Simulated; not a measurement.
# Na2Be2Ge2, PBE: a self-consistent calculation at fixed positions

Program: an electronic-structure code (development build), plane waves with its own PAW datasets. The cell is a known structure type with other elements put in, then strained and with its atoms displaced. It was generated, and needn't be a real material.

## Input

Lengths are in Å, energies in eV and positions fractional. Keys for the starting density, mixing and convergence are left out.

```yaml
crystal:
  lattice:
    - [3.738468, 0.039188, -0.028343]
    - [-1.835296, 3.285215, 0.006812]
    - [-0.066391, -0.019906, 8.515876]
  atoms:
    - { symbol: Na, position: [0.999003, 0.963054, 0.018535] }
    - { symbol: Na, position: [0.912592, 0.926527, 0.520455] }
    - { symbol: Be, position: [0.310206, 0.673688, 0.747384] }
    - { symbol: Be, position: [0.626533, 0.280176, 0.252396] }
    - { symbol: Ge, position: [0.341955, 0.69031, 0.235699] }
    - { symbol: Ge, position: [0.667702, 0.353416, 0.743996] }
kpoints:
  mp_grid: { grid: [6, 5, 2], shift: [0.0, 0.5, 0.0] }
magnetization:
  spin_polarized: false
scf:
  occupations: { method: fermi_dirac }
  lower_state_search: "off"
hamiltonian:
  pseudopotentials: { kind: paw }
  xc: pbe
basis:
  ecutwfc: 420
```

## Result

- Free energy: -11746.5733 eV per cell, -1957.7622 eV per atom (its zero depends on the PAW datasets)
- Energy extrapolated to zero smearing: -11746.5189 eV per cell
- Valence electrons: 50
- k-points at the start of the run: 32
- Spin: not polarised

Electrons near each atom are the smooth valence density's integral over a sphere (radii in Å: Na 1.40, Be 1.31, Ge 1.40). The spheres may overlap, only waves up to 11 Å⁻¹ are summed, and the values aren't ionic charges.

| Atom | Electrons |
|---|---|
| Na 1 | 8.39 |
| Na 2 | 8.40 |
| Be 3 | 2.12 |
| Be 4 | 2.20 |
| Ge 5 | 13.21 |
| Ge 6 | 13.18 |

Long-wave Fourier components of the smooth valence density, as its integral over the cell times exp(-iG·r), in electrons:

| h k l | d, Å | Re | Im |
|---|---|---|---|
| 0 0 1 | 8.515 | 0.65 | 0.15 |
| 0 0 2 | 4.258 | -10.5 | -6.60 |
| 0 1 0 | 3.304 | 2.58 | 5.97 |
| 1 0 0 | 3.283 | 1.42 | 3.78 |
| 1 -1 0 | 3.225 | 2.86 | -2.03 |
| 0 1 -1 | 3.085 | -15.1 | 2.26 |
| 1 0 -1 | 3.079 | 16.9 | -5.21 |
| 0 1 1 | 3.076 | 16.0 | -2.92 |
| 1 0 1 | 3.047 | -15.4 | -3.77 |
| 1 -1 -1 | 3.027 | -16.1 | -2.89 |
| 1 -1 1 | 3.005 | 15.1 | 0.83 |
| 0 0 3 | 2.838 | -1.31 | -0.07 |
| 1 0 -2 | 2.619 | 20.8 | 4.50 |
| 0 1 -2 | 2.616 | 18.1 | 4.87 |

This state isn't known to be the ground state.
